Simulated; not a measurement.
# Bi2Te2Se, a composed functional: a self-consistent calculation at fixed positions

Program: an electronic-structure code (development build), plane waves with its own PAW datasets. The cell is a crystal's, with a point defect. It was generated, and needn't be a real material.

## Input

Lengths are in Å, energies in eV and positions fractional. Keys for the starting density, mixing and convergence are left out.

```yaml
crystal:
  lattice:
    - [4.46354, -0.059529, -0.066353]
    - [-2.283324, 3.914835, 0.163399]
    - [-2.40391, 1.675946, 10.151345]
  atoms:
    - { symbol: Bi, position: [0.115468, 0.894288, 0.330566] }
    - { symbol: Bi, position: [0.861261, 0.076091, 0.65545] }
    - { symbol: Te, position: [0.747548, 0.284602, 0.126598] }
    - { symbol: Te, position: [0.322751, 0.751213, 0.87384] }
    - { symbol: Se, position: [0.498017, 0.519385, 0.493369] }
kpoints:
  mp_grid: { grid: [3, 3, 1], shift: [0, 0, 0] }
magnetization:
  spin_polarized: false
scf:
  occupations: { method: fermi_dirac }
hamiltonian:
  pseudopotentials: { kind: paw }
  xc:
    exchange: hjs_pbesol
    correlation: pbesol
    exx: { coeff: 0.223, omega: 0.184 }
basis:
  ecutwfc: 420
```

## Result

The hybrid ran on the mesh above. Its free energy and density were then corrected to a 5×5×2 mesh, by adding the change that a PBEsol run showed between the two meshes.

- Free energy: -43846.8200 eV per cell, -8769.3640 eV per atom (its zero depends on the PAW datasets)
- Valence electrons: 78
- k-points at the start of the run: 5
- Spin: not polarised

Electrons near each atom are the smooth valence density's integral over a sphere (radii in Å: Bi 1.40, Te 1.40, Se 1.40). The spheres may overlap, only waves up to 11 Å⁻¹ are summed, and the values aren't ionic charges.

| Atom | Electrons |
|---|---|
| Bi 1 | 12.60 |
| Bi 2 | 12.58 |
| Te 3 | 13.92 |
| Te 4 | 13.91 |
| Se 5 | 14.94 |

Long-wave Fourier components of the smooth valence density, as its integral over the cell times exp(-iG·r), in electrons:

| h k l | d, Å | Re | Im |
|---|---|---|---|
| 0 0 1 | 10.054 | -8.67 | -1.30 |
| 0 0 2 | 5.027 | 2.77 | 0.27 |
| 1 -1 -1 | 3.907 | -7.64 | -1.06 |
| 0 1 1 | 3.818 | -4.58 | 1.03 |
| 0 1 0 | 3.813 | 1.59 | 3.26 |
| 1 0 0 | 3.799 | -4.04 | 1.94 |
| 1 -1 0 | 3.731 | -4.70 | 3.79 |
| 1 0 -1 | 3.700 | -1.47 | 3.87 |
| 1 -1 -2 | 3.558 | 1.96 | 1.73 |
| 1 0 1 | 3.424 | 5.32 | -3.85 |
| 0 1 2 | 3.367 | -46.7 | 0.07 |
| 0 1 -1 | 3.357 | 8.73 | -4.13 |
| 0 0 3 | 3.351 | -9.29 | 0.92 |
| 1 0 -2 | 3.218 | -46.0 | 5.19 |

This state isn't known to be the ground state.
